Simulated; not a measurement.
# TiPb6Sn6, PBE: a self-consistent calculation at fixed positions

Program: an electronic-structure code (development build), plane waves with its own PAW datasets. The cell is a known structure type with other elements put in, then strained and with its atoms displaced. It was generated, and needn't be a real material.

## Input

Lengths are in Å, energies in eV and positions fractional. Keys for the starting density, mixing and convergence are left out.

```yaml
crystal:
  lattice:
    - [3.124909, 5.351254, 0.013397]
    - [-3.043175, 5.304065, -0.022115]
    - [0.058677, -0.008316, 10.279532]
  atoms:
    - { symbol: Ti, position: [0.079714, 0.99216, 0.478092] }
    - { symbol: Pb, position: [0.489204, 0.493926, 0.256805] }
    - { symbol: Pb, position: [0.456949, 0.022678, 0.261005] }
    - { symbol: Pb, position: [0.976661, 0.535315, 0.241852] }
    - { symbol: Pb, position: [0.94795, 0.507699, 0.728633] }
    - { symbol: Pb, position: [0.511862, 0.021235, 0.760369] }
    - { symbol: Pb, position: [0.544117, 0.500266, 0.748881] }
    - { symbol: Sn, position: [0.953311, 0.039875, 0.180498] }
    - { symbol: Sn, position: [0.007522, 0.97936, 0.823708] }
    - { symbol: Sn, position: [0.705844, 0.667462, 0.948722] }
    - { symbol: Sn, position: [0.33466, 0.310456, 0.982089] }
    - { symbol: Sn, position: [0.662445, 0.653304, 0.500767] }
    - { symbol: Sn, position: [0.337461, 0.324495, 0.528612] }
kpoints:
  mp_grid: { grid: [4, 4, 2], shift: [0.0, 0.0, 0.0] }
magnetization:
  spin_polarized: false
scf:
  occupations: { method: methfessel_paxton, width: 0.1054 }
  lower_state_search: "off"
hamiltonian:
  pseudopotentials: { kind: paw }
  xc: pbe
basis:
  ecutwfc: 420
```

## Result

- Free energy: -110072.8488 eV per cell, -8467.1422 eV per atom (its zero depends on the PAW datasets)
- Energy extrapolated to zero smearing: -110072.8470 eV per cell
- Valence electrons: 180
- k-points at the start of the run: 20
- Spin: not polarised

Electrons near each atom are the smooth valence density's integral over a sphere (radii in Å: Ti 1.40, Pb 1.40, Sn 1.40). The spheres may overlap, only waves up to 11 Å⁻¹ are summed, and the values aren't ionic charges.

| Atom | Electrons |
|---|---|
| Ti 1 | 10.43 |
| Pb 2 | 12.14 |
| Pb 3 | 12.15 |
| Pb 4 | 12.12 |
| Pb 5 | 12.45 |
| Pb 6 | 12.35 |
| Pb 7 | 12.40 |
| Sn 8 | 12.20 |
| Sn 9 | 12.17 |
| Sn 10 | 12.43 |
| Sn 11 | 12.21 |
| Sn 12 | 12.30 |
| Sn 13 | 12.24 |

Long-wave Fourier components of the smooth valence density, as its integral over the cell times exp(-iG·r), in electrons:

| h k l | d, Å | Re | Im |
|---|---|---|---|
| 0 0 1 | 10.279 | -2.10 | 6.28 |
| 1 0 0 | 5.373 | -12.0 | 4.49 |
| 1 1 0 | 5.327 | -15.9 | -6.06 |
| 0 1 0 | 5.302 | -11.5 | -2.82 |
| 0 0 2 | 5.139 | -27.8 | 7.94 |
| 1 0 1 | 4.780 | -3.15 | 2.00 |
| 1 0 -1 | 4.744 | 10.8 | 10.0 |
| 1 1 -1 | 4.733 | -5.51 | 12.7 |
| 0 1 -1 | 4.733 | 5.79 | 3.13 |
| 1 1 1 | 4.726 | 0.68 | 2.10 |
| 0 1 1 | 4.692 | 0.71 | -5.79 |
| 1 0 2 | 3.731 | -4.58 | -14.3 |
| 0 1 -2 | 3.710 | 5.61 | -6.31 |
| 1 1 -2 | 3.702 | -11.9 | -1.35 |

This state isn't known to be the ground state.
